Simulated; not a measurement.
# Ca2Mg4Sb4, PBE: a self-consistent calculation at fixed positions

Program: an electronic-structure code (development build), plane waves with its own PAW datasets. The cell is strained, with displaced atoms. It was generated, and needn't be a real material.

## Input

Lengths are in Å, energies in eV and positions fractional. Keys for the starting density, mixing and convergence are left out.

```yaml
crystal:
  lattice:
    - [7.206108, 4.281325, 0.025445]
    - [-2.376047, 4.23631, 0.012236]
    - [0.010743, 0.029184, 7.701238]
  atoms:
    - { symbol: Ca, position: [0.979214, 0.862159, 0.021015] }
    - { symbol: Ca, position: [0.557548, 0.534031, 0.985268] }
    - { symbol: Mg, position: [0.13939, 0.520273, 0.696441] }
    - { symbol: Mg, position: [0.705563, 0.001348, 0.626517] }
    - { symbol: Mg, position: [0.346913, 0.936921, 0.371638] }
    - { symbol: Mg, position: [0.862193, 0.457818, 0.362082] }
    - { symbol: Sb, position: [0.161898, 0.450287, 0.228396] }
    - { symbol: Sb, position: [0.67359, 0.0252, 0.26586] }
    - { symbol: Sb, position: [0.34228, 0.91913, 0.725182] }
    - { symbol: Sb, position: [0.848496, 0.524822, 0.710007] }
kpoints:
  mp_grid: { grid: [2, 4, 3], shift: [0.0, 0.5, 0.0] }
magnetization:
  spin_polarized: false
scf:
  occupations: { method: fermi_dirac, width: 0.0511 }
  lower_state_search: "off"
hamiltonian:
  pseudopotentials: { kind: paw }
  xc: pbe
basis:
  ecutwfc: 420
```

## Result

- Free energy: -37271.5727 eV per cell, -3727.1573 eV per atom (its zero depends on the PAW datasets)
- Energy extrapolated to zero smearing: -37271.5727 eV per cell
- Valence electrons: 120
- k-points at the start of the run: 12
- Spin: not polarised

Electrons near each atom are the smooth valence density's integral over a sphere (radii in Å: Ca 1.40, Mg 1.40, Sb 1.40). The spheres may overlap, only waves up to 11 Å⁻¹ are summed, and the values aren't ionic charges.

| Atom | Electrons |
|---|---|
| Ca 1 | 8.41 |
| Ca 2 | 8.31 |
| Mg 3 | 9.02 |
| Mg 4 | 8.90 |
| Mg 5 | 8.81 |
| Mg 6 | 8.98 |
| Sb 7 | 13.19 |
| Sb 8 | 13.24 |
| Sb 9 | 13.21 |
| Sb 10 | 13.42 |

Long-wave Fourier components of the smooth valence density, as the integral over the cell of the density times exp(-iG·r), in electrons:

| h k l | d, Å | Re | Im |
|---|---|---|---|
| 1 0 0 | 8.379 | 5.98 | 5.67 |
| 0 0 1 | 7.701 | -9.46 | 0.79 |
| 1 0 1 | 5.687 | 1.99 | -2.19 |
| 1 0 -1 | 5.653 | -0.30 | -3.16 |
| 0 1 0 | 4.856 | -3.75 | 11.6 |
| 1 1 0 | 4.247 | -22.9 | 0.15 |
| 2 0 0 | 4.190 | -20.0 | 2.18 |
| 1 -1 0 | 4.157 | -33.8 | 3.20 |
| 0 1 1 | 4.117 | -18.6 | 0.10 |
| 0 1 -1 | 4.098 | 5.30 | 8.02 |
| 0 0 2 | 3.850 | -35.3 | -6.91 |
| 1 1 1 | 3.731 | 29.4 | 9.42 |
| 1 1 -1 | 3.708 | 2.90 | 6.01 |
| 2 0 1 | 3.690 | 4.85 | -11.9 |

This state isn't known to be the ground state.
